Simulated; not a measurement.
# Yb4P8Bi4, PBE: a self-consistent calculation at fixed positions

Program: an electronic-structure code (development build), plane waves with its own PAW datasets. The cell is a known structure type with other elements put in, then strained and with its atoms displaced. It was generated, and needn't be a real material.

## Input

Lengths are in Å, energies in eV and positions fractional. Keys for the starting density, mixing and convergence are left out.

```yaml
crystal:
  lattice:
    - [-0.052352, 9.218796, -0.345391]
    - [4.470267, -0.025428, 0.150037]
    - [1.9203, 4.919444, -8.579973]
  atoms:
    - { symbol: Yb, position: [0.287307, 0.35854, 0.403959] }
    - { symbol: Yb, position: [0.682262, 0.762039, 0.56822] }
    - { symbol: Yb, position: [0.732805, 0.46462, 0.022375] }
    - { symbol: Yb, position: [0.277615, 0.585611, 0.976896] }
    - { symbol: P, position: [0.627134, 0.305034, 0.41412] }
    - { symbol: P, position: [0.8982, 0.322172, 0.433511] }
    - { symbol: P, position: [0.335325, 0.740865, 0.58079] }
    - { symbol: P, position: [0.001149, 0.655695, 0.648801] }
    - { symbol: P, position: [0.066238, 0.083829, 0.859203] }
    - { symbol: P, position: [0.916656, 0.888313, 0.166971] }
    - { symbol: P, position: [0.394525, 0.912372, 0.165681] }
    - { symbol: P, position: [0.580923, 0.085619, 0.838677] }
    - { symbol: Bi, position: [0.373078, 0.118447, 0.725622] }
    - { symbol: Bi, position: [0.882971, 0.134322, 0.71208] }
    - { symbol: Bi, position: [0.592818, 0.792123, 0.318775] }
    - { symbol: Bi, position: [0.116327, 0.868945, 0.287838] }
kpoints:
  mp_grid: { grid: [3, 4, 2], shift: [0.5, 0.0, 0.5] }
magnetization:
  spin_polarized: false
scf:
  occupations: { method: gaussian, width: 0.0276 }
  lower_state_search: "off"
hamiltonian:
  pseudopotentials: { kind: paw }
  xc: pbe
basis:
  ecutwfc: 420
```

## Result

- Free energy: -110804.5126 eV per cell, -6925.2820 eV per atom (its zero depends on the PAW datasets)
- Energy extrapolated to zero smearing: -110804.5101 eV per cell
- Valence electrons: 196
- k-points at the start of the run: 12
- Spin: not polarised

Electrons near each atom are the smooth valence density's integral over a sphere (radii in Å: Yb 1.40, P 1.39, Bi 1.40). The spheres may overlap, only waves up to 11 Å⁻¹ are summed, and the values aren't ionic charges.

| Atom | Electrons |
|---|---|
| Yb 1 | 22.12 |
| Yb 2 | 22.19 |
| Yb 3 | 21.96 |
| Yb 4 | 22.03 |
| P 5 | 4.80 |
| P 6 | 4.48 |
| P 7 | 4.67 |
| P 8 | 4.70 |
| P 9 | 4.45 |
| P 10 | 4.38 |
| P 11 | 4.81 |
| P 12 | 4.61 |
| Bi 13 | 13.15 |
| Bi 14 | 13.24 |
| Bi 15 | 13.30 |
| Bi 16 | 13.20 |

Long-wave Fourier components of the smooth valence density, as its integral over the cell times exp(-iG·r), in electrons:

| h k l | d, Å | Re | Im |
|---|---|---|---|
| 0 0 1 | 8.450 | -13.5 | -1.06 |
| 1 0 1 | 8.346 | -4.78 | -2.25 |
| 1 0 0 | 7.837 | -18.2 | -1.54 |
| 1 0 2 | 4.973 | 22.2 | 4.70 |
| 1 0 -1 | 4.652 | 17.8 | -4.65 |
| 2 0 1 | 4.599 | -35.2 | 11.7 |
| 0 1 0 | 4.388 | -15.5 | 13.6 |
| 0 1 1 | 4.245 | -10.8 | 10.4 |
| 0 0 2 | 4.225 | 20.2 | 8.36 |
| 2 0 2 | 4.173 | -47.5 | -9.82 |
| 1 -1 0 | 4.027 | 19.7 | 13.0 |
| 1 1 1 | 4.003 | 41.0 | -10.7 |
| 2 0 0 | 3.918 | -51.5 | 0.63 |
| 1 -1 1 | 3.774 | -37.8 | -25.1 |

This state isn't known to be the ground state.
